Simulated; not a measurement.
# Br4Be2, PBE: a self-consistent calculation at fixed positions

Program: an electronic-structure code (development build), plane waves with its own PAW datasets. The cell matches entry 1526850 of the Crystallography Open Database, at 0.975 times its volume per atom.

## Input

Lengths are in Å, energies in eV and positions fractional. Keys for the starting density, mixing and convergence are left out.

```yaml
crystal:
  lattice:
    - [0.0, 0.0, 5.497104]
    - [5.522888, 0.0, 0.0]
    - [2.761444, 5.159423, -2.748552]
  atoms:
    - { symbol: Br, position: [0.11501, 0.09919, 0.23002] }
    - { symbol: Br, position: [0.88499, 0.90081, 0.76998] }
    - { symbol: Br, position: [0.38499, 0.32921, 0.76998] }
    - { symbol: Br, position: [0.61501, 0.67079, 0.23002] }
    - { symbol: Be, position: [0.25, 0.0, 0.0] }
    - { symbol: Be, position: [0.75, 0.0, 0.0] }
kpoints:
  mp_grid: { grid: [4, 4, 4], shift: [0.0, 0.0, 0.5] }
magnetization:
  spin_polarized: false
scf:
  occupations: { method: fermi_dirac }
  lower_state_search: "off"
hamiltonian:
  pseudopotentials: { kind: paw }
  xc: pbe
basis:
  ecutwfc: 420
```

## Result

- Free energy: -11324.3367 eV per cell, -1887.3894 eV per atom (its zero depends on the PAW datasets)
- Energy extrapolated to zero smearing: -11324.3367 eV per cell
- Valence electrons: 32
- k-points at the start of the run: 17
- Spin: not polarised

Electrons near each atom are the smooth valence density's integral over a sphere (radii in Å: Br 1.40, Be 1.31). The spheres may overlap, only waves up to 11 Å⁻¹ are summed, and the values aren't ionic charges.

| Atom | Electrons |
|---|---|
| Br 1 | 6.19 |
| Br 2 | 6.19 |
| Br 3 | 6.19 |
| Br 4 | 6.19 |
| Be 5 | 2.32 |
| Be 6 | 2.32 |

Long-wave Fourier components of the smooth valence density, as its integral over the cell times exp(-iG·r), in electrons:

| h k l | d, Å | Re | Im |
|---|---|---|---|
| 0 0 1 | 5.159 | 5.10 | 0.00 |
| 0 1 0 | 4.869 | 5.64 | 0.00 |
| 0 1 1 | 4.869 | 5.64 | 0.00 |
| 1 1 1 | 3.109 | -11.8 | 0.00 |
| 1 1 -1 | 3.109 | 11.8 | 0.00 |
| 1 -1 0 | 3.109 | 11.8 | 0.00 |
| 1 -1 -2 | 3.109 | -11.8 | 0.00 |
| 0 1 2 | 2.920 | -0.57 | 0.00 |
| 0 1 -1 | 2.920 | -0.57 | 0.00 |
| 0 2 1 | 2.761 | -7.68 | 0.00 |
| 2 0 -1 | 2.749 | 8.93 | 0.00 |
| 0 0 2 | 2.580 | -7.13 | 0.00 |
| 0 2 0 | 2.435 | -0.41 | 0.00 |
| 0 2 2 | 2.435 | -0.41 | 0.00 |

This state isn't known to be the ground state.
